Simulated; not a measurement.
# P6PdCs2, a composed functional: a self-consistent calculation at fixed positions

Program: an electronic-structure code (development build), plane waves with its own PAW datasets. The cell is disordered. It was generated, and needn't be a real material.

## Input

Lengths are in Å, energies in eV and positions fractional. Keys for the starting density, mixing and convergence are left out.

```yaml
crystal:
  lattice:
    - [6.455913, -0.6101, -0.952622]
    - [0.590144, 6.221534, -0.008754]
    - [-0.511526, 0.612775, 5.961318]
  atoms:
    - { symbol: P, position: [0.044007, 0.632359, 0.578925] }
    - { symbol: P, position: [0.255102, 0.426855, 0.171234] }
    - { symbol: P, position: [0.215759, 0.053449, 0.38473] }
    - { symbol: P, position: [0.446146, 0.059665, 0.122529] }
    - { symbol: P, position: [0.305886, 0.870783, 0.770082] }
    - { symbol: P, position: [0.467404, 0.754059, 0.439118] }
    - { symbol: Pd, position: [0.373057, 0.378889, 0.625025] }
    - { symbol: Cs, position: [0.731019, 0.613522, 0.06944] }
    - { symbol: Cs, position: [0.866739, 0.149807, 0.675991] }
kpoints:
  mp_grid: { grid: [3, 3, 3], shift: [0.5, 0.5, 0.5] }
magnetization:
  spin_polarized: false
scf:
  occupations: { method: fermi_dirac }
  lower_state_search: "off"
hamiltonian:
  pseudopotentials: { kind: paw }
  xc: { exchange: { b88: 0.83, slater: 0.17 }, correlation: lda }
basis:
  ecutwfc: 420
```

## Result

- Free energy: -23031.0583 eV per cell, -2559.0065 eV per atom (its zero depends on the PAW datasets)
- Energy extrapolated to zero smearing: -23030.9915 eV per cell
- Valence electrons: 66
- k-points at the start of the run: 14
- Spin: not polarised

Electrons near each atom are the smooth valence density's integral over a sphere (radii in Å: P 1.39, Pd 1.40, Cs 1.40). The spheres may overlap, only waves up to 11 Å⁻¹ are summed, and the values aren't ionic charges.

| Atom | Electrons |
|---|---|
| P 1 | 4.26 |
| P 2 | 4.14 |
| P 3 | 4.45 |
| P 4 | 4.34 |
| P 5 | 4.41 |
| P 6 | 4.30 |
| Pd 7 | 17.17 |
| Cs 8 | 6.75 |
| Cs 9 | 6.73 |

Long-wave Fourier components of the smooth valence density, as its integral over the cell times exp(-iG·r), in electrons:

| h k l | d, Å | Re | Im |
|---|---|---|---|
| 1 0 0 | 6.365 | -12.0 | -14.7 |
| 0 1 0 | 6.221 | -8.94 | -6.84 |
| 0 0 1 | 5.816 | -13.0 | 9.92 |
| 1 0 -1 | 4.917 | -1.46 | 12.2 |
| 1 1 0 | 4.502 | -1.97 | 6.61 |
| 0 1 1 | 4.465 | 10.5 | 3.19 |
| 1 -1 0 | 4.399 | 11.9 | 0.34 |
| 0 1 -1 | 4.061 | -3.96 | 10.1 |
| 1 -1 -1 | 3.980 | -2.37 | -8.34 |
| 1 0 1 | 3.860 | 6.39 | 9.19 |
| 1 1 -1 | 3.746 | 4.28 | -17.8 |
| 1 1 1 | 3.399 | -14.2 | -1.98 |
| 2 0 0 | 3.183 | -3.87 | 16.1 |
| 1 -1 1 | 3.172 | -8.60 | 0.42 |

This state isn't known to be the ground state.
